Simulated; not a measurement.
# Ge2Lu2Se2, PBE: a self-consistent calculation at fixed positions

Program: an electronic-structure code (development build), plane waves with its own PAW datasets. The cell is a known structure type with other elements put in, then strained and with its atoms displaced. It was generated, and needn't be a real material.

## Input

Lengths are in Å, energies in eV and positions fractional. Keys for the starting density, mixing and convergence are left out.

```yaml
crystal:
  lattice:
    - [3.725516, 0.011533, 0.001829]
    - [0.011533, 3.716888, -0.005174]
    - [0.004053, -0.011465, 8.238047]
  atoms:
    - { symbol: Ge, position: [0.01078, 0.984486, 0.001395] }
    - { symbol: Ge, position: [0.496161, 0.531653, 0.001424] }
    - { symbol: Lu, position: [0.035287, 0.518057, 0.248997] }
    - { symbol: Lu, position: [0.496281, 0.996342, 0.720223] }
    - { symbol: Se, position: [0.987689, 0.506195, 0.613577] }
    - { symbol: Se, position: [0.544365, 0.987235, 0.397556] }
kpoints:
  mp_grid: { grid: [5, 5, 3], shift: [0.5, 0.0, 0.5] }
magnetization:
  spin_polarized: false
scf:
  occupations: { method: fermi_dirac }
  lower_state_search: "off"
hamiltonian:
  pseudopotentials: { kind: paw }
  xc: pbe
basis:
  ecutwfc: 420
```

## Result

- Free energy: -48998.2657 eV per cell, -8166.3776 eV per atom (its zero depends on the PAW datasets)
- Energy extrapolated to zero smearing: -48998.2218 eV per cell
- Valence electrons: 110
- k-points at the start of the run: 38
- Spin: not polarised

Electrons near each atom are the smooth valence density's integral over a sphere (radii in Å: Ge 1.40, Lu 1.40, Se 1.40). The spheres may overlap, only waves up to 11 Å⁻¹ are summed, and the values aren't ionic charges.

| Atom | Electrons |
|---|---|
| Ge 1 | 13.24 |
| Ge 2 | 13.24 |
| Lu 3 | 23.07 |
| Lu 4 | 23.08 |
| Se 5 | 15.26 |
| Se 6 | 15.23 |

Long-wave Fourier components of the smooth valence density, as its integral over the cell times exp(-iG·r), in electrons:

| h k l | d, Å | Re | Im |
|---|---|---|---|
| 0 0 1 | 8.238 | -1.36 | 0.17 |
| 0 0 2 | 4.119 | -10.8 | -8.36 |
| 1 0 0 | 3.725 | -0.05 | -1.34 |
| 0 1 0 | 3.717 | 0.25 | 7.31 |
| 1 0 1 | 3.396 | 1.43 | -25.7 |
| 1 0 -1 | 3.393 | 6.01 | 17.3 |
| 0 1 -1 | 3.392 | -5.86 | -19.7 |
| 0 1 1 | 3.384 | -1.94 | 23.5 |
| 1 0 2 | 2.764 | -4.21 | -9.97 |
| 0 1 -2 | 2.763 | 2.75 | -13.6 |
| 1 0 -2 | 2.762 | 0.10 | 17.9 |
| 0 1 2 | 2.756 | 2.38 | 15.1 |
| 0 0 3 | 2.746 | 35.6 | 0.99 |
| 1 1 0 | 2.639 | -32.7 | 4.77 |

This state isn't known to be the ground state.
